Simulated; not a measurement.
# Ag6Sn2, r2SCAN: a self-consistent calculation at fixed positions

Program: an electronic-structure code (development build), plane waves with its own PAW datasets. The cell is a slab in vacuum. It was generated, and needn't be a real material.

## Input

Lengths are in Å, energies in eV and positions fractional. Keys for the starting density, mixing and convergence are left out.

```yaml
crystal:
  lattice:
    - [5.170046, 0.0, 0.0]
    - [-0.094522, 6.015188, 0.0]
    - [0.0, 0.0, 14.140117]
  atoms:
    - { symbol: Ag, position: [0.680771, 0.995711, 0.100023] }
    - { symbol: Ag, position: [0.652854, 0.525801, 0.107579] }
    - { symbol: Ag, position: [0.303071, 0.561522, 0.269377] }
    - { symbol: Ag, position: [0.373749, 0.033323, 0.225509] }
    - { symbol: Ag, position: [0.874803, 0.243087, 0.290323] }
    - { symbol: Ag, position: [0.209967, 0.823119, 0.079343] }
    - { symbol: Sn, position: [0.057888, 0.226072, 0.086266] }
    - { symbol: Sn, position: [0.834786, 0.812437, 0.228606] }
kpoints:
  mp_grid: { grid: [4, 3, 1], shift: [0.0, 0.0, 0.0] }
magnetization:
  spin_polarized: false
scf:
  occupations: { method: fermi_dirac, width: 0.0251 }
  lower_state_search: "off"
hamiltonian:
  pseudopotentials: { kind: paw }
  xc: r2scan
basis:
  ecutwfc: 500
```

## Result

- Free energy: -57694.2655 eV per cell, -7211.7832 eV per atom (its zero depends on the PAW datasets)
- Energy extrapolated to zero smearing: -57694.2610 eV per cell
- Valence electrons: 142
- k-points at the start of the run: 7
- Spin: not polarised

Electrons near each atom are the smooth valence density's integral over a sphere (radii in Å: Ag 1.40, Sn 1.40). The spheres may overlap, only waves up to 11 Å⁻¹ are summed, and the values aren't ionic charges.

| Atom | Electrons |
|---|---|
| Ag 1 | 18.64 |
| Ag 2 | 18.07 |
| Ag 3 | 17.93 |
| Ag 4 | 18.28 |
| Ag 5 | 17.96 |
| Ag 6 | 18.20 |
| Sn 7 | 12.39 |
| Sn 8 | 12.54 |

Long-wave Fourier components of the smooth valence density, as its integral over the cell times exp(-iG·r), in electrons:

| h k l | d, Å | Re | Im |
|---|---|---|---|
| 0 0 1 | 14.140 | 55.3 | -107 |
| 0 0 2 | 7.070 | -36.5 | -55.3 |
| 0 1 0 | 6.015 | 15.8 | 3.56 |
| 0 1 1 | 5.535 | 13.9 | 0.14 |
| 0 1 -1 | 5.535 | 12.9 | 19.8 |
| 1 0 0 | 5.169 | -1.15 | 2.55 |
| 1 0 1 | 4.855 | -2.09 | 5.86 |
| 1 0 -1 | 4.855 | -4.80 | 1.22 |
| 0 0 3 | 4.713 | -6.18 | -5.38 |
| 0 1 2 | 4.581 | 14.1 | -11.1 |
| 0 1 -2 | 4.581 | -12.2 | 20.8 |
| 1 0 2 | 4.173 | 10.2 | 12.4 |
| 1 0 -2 | 4.173 | -3.71 | -5.14 |
| 1 -1 0 | 3.951 | -10.8 | 13.7 |

This state isn't known to be the ground state.
